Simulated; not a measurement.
# TmPb3, r2SCAN +U: a self-consistent calculation at fixed positions

Program: an electronic-structure code (development build), plane waves with its own PAW datasets. The cell matches entry 1522333 of the Crystallography Open Database, at 1.011 times its volume per atom.

## Input

Lengths are in Å, energies in eV and positions fractional. Keys for the starting density, mixing and convergence are left out.

```yaml
crystal:
  lattice:
    - [4.811959, 0.0, 0.0]
    - [0.0, 4.811959, 0.0]
    - [0.0, 0.0, 4.811959]
  atoms:
    - { symbol: Tm, position: [0.0, 0.0, 0.0] }
    - { symbol: Pb, position: [0.0, 0.5, 0.5] }
    - { symbol: Pb, position: [0.5, 0.0, 0.5] }
    - { symbol: Pb, position: [0.5, 0.5, 0.0] }
kpoints:
  mp_grid: { grid: [4, 4, 4], shift: [0.5, 0.5, 0.5] }
magnetization:
  spin_polarized: false
scf:
  occupations: { method: fermi_dirac, width: 0.1095 }
hamiltonian:
  pseudopotentials: { kind: paw }
  xc: r2scan
  hubbard:
    projectors: all-electron-ortho-atomic
    sites: [{ species: Tm, l: f, u_eff: 7.2 }]
basis:
  ecutwfc: 500
```

## Result

- Free energy: -48684.1923 eV per cell, -12171.0481 eV per atom (its zero depends on the PAW datasets)
- Energy extrapolated to zero smearing: -48684.0918 eV per cell
- Valence electrons: 65
- k-points at the start of the run: 32 (the crystal's symmetry wasn't imposed)
- Spin: not polarised

Electrons near each atom are the smooth valence density's integral over a sphere (radii in Å: Tm 1.40, Pb 1.40). The spheres may overlap, only waves up to 11 Å⁻¹ are summed, and the values aren't ionic charges.

| Atom | Electrons |
|---|---|
| Tm 1 | 20.79 |
| Pb 2 | 12.06 |
| Pb 3 | 12.06 |
| Pb 4 | 12.06 |

Eigenvalues of the Hubbard occupation matrices (for one spin):

- Tm 1 4f: 0.32 1.00 1.00 1.00 1.00 1.00 1.00

Long-wave Fourier components of the smooth valence density, as its integral over the cell times exp(-iG·r), in electrons:

| h k l | d, Å | Re | Im |
|---|---|---|---|
| 0 0 1 | 4.812 | 8.58 | 0.00 |
| 0 1 0 | 4.812 | 8.57 | 0.00 |
| 1 0 0 | 4.812 | 8.58 | 0.00 |
| 0 1 1 | 3.403 | 8.28 | 0.00 |
| 0 1 -1 | 3.403 | 8.28 | 0.00 |
| 1 0 1 | 3.403 | 8.28 | 0.00 |
| 1 0 -1 | 3.403 | 8.28 | 0.00 |
| 1 1 0 | 3.403 | 8.28 | 0.00 |
| 1 -1 0 | 3.403 | 8.28 | 0.00 |
| 1 1 1 | 2.778 | 35.6 | 0.00 |
| 1 1 -1 | 2.778 | 35.6 | 0.00 |
| 1 -1 1 | 2.778 | 35.6 | 0.00 |
| 1 -1 -1 | 2.778 | 35.6 | 0.00 |
| 0 0 2 | 2.406 | 30.7 | 0.00 |

This state isn't known to be the ground state.
